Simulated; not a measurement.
# O, PBE: a self-consistent calculation at fixed positions

Program: an electronic-structure code (development build), plane waves with its own PAW datasets. The system is an isolated atom, molecule or cluster in a periodic box.

## Input

Lengths are in Å, energies in eV and positions fractional. Keys for the starting density, mixing and convergence are left out.

```yaml
crystal:
  lattice:
    - [5.392084, 0.0, 0.0]
    - [0.0, 5.336723, 0.0]
    - [0.0, 0.0, 7.450225]
  atoms:
    - { symbol: O, position: [0.580004, 0.516903, 0.889825] }
kpoints:
  mp_grid: { grid: [1, 1, 1], shift: [0.0, 0.0, 0.0] }
magnetization:
  spin_polarized: false
scf:
  occupations: { method: fermi_dirac }
  lower_state_search: "off"
hamiltonian:
  pseudopotentials: { kind: paw }
  xc: pbe
basis:
  ecutwfc: 420
```

## Result

- Free energy: -560.3154 eV per cell, -560.3154 eV per atom (its zero depends on the PAW datasets)
- Energy extrapolated to zero smearing: -560.1245 eV per cell
- Valence electrons: 6
- k-points at the start of the run: 1
- Spin: not polarised

Electrons near each atom are the smooth valence density's integral over a sphere (radii in Å: O 0.95). The spheres may overlap, only waves up to 11 Å⁻¹ are summed, and the values aren't ionic charges.

| Atom | Electrons |
|---|---|
| O 1 | 5.01 |

Long-wave Fourier components of the smooth valence density, as its integral over the cell times exp(-iG·r), in electrons:

| h k l | d, Å | Re | Im |
|---|---|---|---|
| 0 0 1 | 7.450 | 4.33 | 3.59 |
| 1 0 0 | 5.392 | -4.67 | 2.57 |
| 0 1 0 | 5.337 | -5.28 | 0.56 |
| 1 0 1 | 4.368 | -4.93 | -0.94 |
| 1 0 -1 | 4.368 | -1.84 | 4.66 |
| 0 1 1 | 4.338 | -4.17 | -2.77 |
| 0 1 -1 | 4.338 | -3.49 | 3.58 |
| 1 1 0 | 3.793 | 3.90 | -2.72 |
| 1 -1 0 | 3.793 | 4.38 | -1.83 |
| 0 0 2 | 3.725 | 0.87 | 4.62 |
| 1 1 1 | 3.380 | 4.47 | 0.37 |
| 1 1 -1 | 3.380 | 1.20 | -4.33 |
| 1 -1 1 | 3.380 | 4.29 | 1.31 |
| 1 -1 -1 | 3.380 | 2.08 | -3.98 |

This state isn't known to be the ground state.
